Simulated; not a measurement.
# Sm2O2, PBE +U: a self-consistent calculation at fixed positions

Program: an electronic-structure code (development build), plane waves with its own PAW datasets. The cell is a known structure type with other elements put in, at an estimated volume. It was generated, and needn't be a real material.

## Input

Lengths are in Å, energies in eV and positions fractional. Keys for the starting density, mixing and convergence are left out.

```yaml
crystal:
  lattice:
    - [2.51052823, 2.51052823, 0.0]
    - [-2.51052823, 2.51052823, 0.0]
    - [0.0, 0.0, 5.02105647]
  atoms:
    - { symbol: Sm, position: [0.0, 0.0, 0.0], spin: 5.0 }
    - { symbol: Sm, position: [0.5, 0.5, 0.5], spin: 5.0 }
    - { symbol: O, position: [0.0, 0.0, 0.5] }
    - { symbol: O, position: [0.5, 0.5, 0.0] }
kpoints:
  mp_grid: { grid: [5, 5, 4], shift: [0.5, 0.5, 0.0] }
magnetization:
  spin_polarized: true
scf:
  occupations: { method: fermi_dirac }
hamiltonian:
  pseudopotentials: { kind: paw }
  xc: pbe
  hubbard:
    sites: [{ species: Sm, l: f, u_eff: 3.26 }]
    projectors: all-electron-ortho-atomic
basis:
  ecutwfc: 420
```

## Result

- Free energy: -17629.0146 eV per cell, -4407.2536 eV per atom (its zero depends on the PAW datasets)
- Energy extrapolated to zero smearing: -17628.9866 eV per cell
- Valence electrons: 44
- k-points at the start of the run: 51 (the crystal's symmetry wasn't imposed)
- Spin: collinear
- Total spin moment of the cell: about 11.9 μB

Electrons near each atom are the smooth valence density's integral over a sphere (radii in Å: Sm 1.40, O 0.95). The spheres may overlap, only waves up to 11 Å⁻¹ are summed, and the values aren't ionic charges. The spin moments are the program's own, from other spheres that don't overlap.

| Atom | Electrons | Spin moment, μB |
|---|---|---|
| Sm 1 | 13.93 | 5.60 |
| Sm 2 | 13.93 | 5.60 |
| O 3 | 5.66 | -0.08 |
| O 4 | 5.66 | -0.08 |

Long-wave Fourier components of the smooth valence density, as its integral over the cell times exp(-iG·r), in electrons:

| h k l | d, Å | Re | Im |
|---|---|---|---|
| 0 1 1 | 2.899 | 8.24 | 0.00 |
| 0 1 -1 | 2.899 | 8.24 | 0.00 |
| 1 0 1 | 2.899 | 8.24 | 0.00 |
| 1 0 -1 | 2.899 | 8.24 | 0.00 |
| 0 0 2 | 2.510 | 22.6 | 0.00 |
| 1 1 0 | 2.510 | 22.6 | 0.00 |
| 1 -1 0 | 2.510 | 22.6 | 0.00 |
| 1 1 2 | 1.775 | 13.2 | 0.00 |
| 1 1 -2 | 1.775 | 13.2 | 0.00 |
| 1 -1 2 | 1.775 | 13.2 | 0.00 |
| 1 -1 -2 | 1.775 | 13.2 | 0.00 |
| 0 2 0 | 1.775 | 13.2 | 0.00 |
| 2 0 0 | 1.775 | 13.2 | 0.00 |
| 0 2 1 | 1.674 | 0.05 | 0.00 |

This state isn't known to be the ground state. An open f shell has many self-consistent states, and a run often ends in a higher one.
